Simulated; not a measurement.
# Ag3Fe3Te6, r2SCAN: a self-consistent calculation at fixed positions

Program: an electronic-structure code (development build), plane waves with its own PAW datasets. The cell is disordered. It was generated, and needn't be a real material.

## Input

Lengths are in Å, energies in eV and positions fractional. Keys for the starting density, mixing and convergence are left out.

```yaml
crystal:
  lattice:
    - [6.762235, -0.82794, -0.809118]
    - [-1.69099, 6.814603, 0.420819]
    - [-1.441127, -0.068309, 7.271667]
  atoms:
    - { symbol: Ag, position: [0.838732, 0.192142, 0.991866] }
    - { symbol: Fe, position: [0.560213, 0.042224, 0.589259] }
    - { symbol: Fe, position: [0.077223, 0.689901, 0.183601] }
    - { symbol: Fe, position: [0.168783, 0.271502, 0.777122] }
    - { symbol: Te, position: [0.895913, 0.761652, 0.477806] }
    - { symbol: Te, position: [0.84692, 0.335429, 0.382572] }
    - { symbol: Te, position: [0.78449, 0.782178, 0.835823] }
    - { symbol: Te, position: [0.369922, 0.590109, 0.530073] }
    - { symbol: Te, position: [0.184411, 0.163114, 0.368761] }
    - { symbol: Te, position: [0.219735, 0.708912, 0.838216] }
    - { symbol: Ag, position: [0.413294, 0.07765, 0.107358] }
    - { symbol: Ag, position: [0.546889, 0.547265, 0.122475] }
kpoints:
  mp_grid: { grid: [3, 3, 3], shift: [0.5, 0.5, 0.0] }
magnetization:
  spin_polarized: false
scf:
  occupations: { method: fermi_dirac }
  lower_state_search: "off"
hamiltonian:
  pseudopotentials: { kind: paw }
  xc: r2scan
basis:
  ecutwfc: 500
```

## Result

- Free energy: -78224.4052 eV per cell, -6518.7004 eV per atom (its zero depends on the PAW datasets)
- Energy extrapolated to zero smearing: -78224.1107 eV per cell
- Valence electrons: 201
- k-points at the start of the run: 14
- Spin: not polarised

Electrons near each atom are the smooth valence density's integral over a sphere (radii in Å: Ag 1.40, Fe 1.40, Te 1.40). The spheres may overlap, only waves up to 11 Å⁻¹ are summed, and the values aren't ionic charges.

| Atom | Electrons |
|---|---|
| Ag 1 | 17.87 |
| Fe 2 | 15.00 |
| Fe 3 | 15.09 |
| Fe 4 | 14.95 |
| Te 5 | 14.03 |
| Te 6 | 14.03 |
| Te 7 | 14.03 |
| Te 8 | 14.05 |
| Te 9 | 14.02 |
| Te 10 | 13.99 |
| Ag 11 | 17.90 |
| Ag 12 | 17.89 |

Long-wave Fourier components of the smooth valence density, as the integral over the cell of the density times exp(-iG·r), in electrons:

| h k l | d, Å | Re | Im |
|---|---|---|---|
| 0 0 1 | 7.056 | 6.17 | -8.24 |
| 0 1 0 | 6.559 | 0.22 | 0.80 |
| 1 0 0 | 6.119 | 4.97 | -6.62 |
| 1 -1 0 | 5.545 | -4.32 | 2.94 |
| 1 0 -1 | 5.484 | -6.05 | 2.02 |
| 1 -1 -1 | 5.016 | 26.3 | -8.96 |
| 0 1 -1 | 4.842 | 10.8 | -11.3 |
| 0 1 1 | 4.767 | -7.57 | 6.27 |
| 1 0 1 | 4.071 | -1.55 | 3.57 |
| 1 -1 1 | 3.908 | -33.4 | 1.83 |
| 1 1 0 | 3.852 | -6.22 | 6.21 |
| 1 1 -1 | 3.695 | 29.4 | 7.89 |
| 1 0 -2 | 3.536 | -9.99 | -22.5 |
| 0 0 2 | 3.528 | 13.4 | -3.33 |

This state isn't known to be the ground state. Spin polarisation was switched off, and a magnetic state may lie much lower.
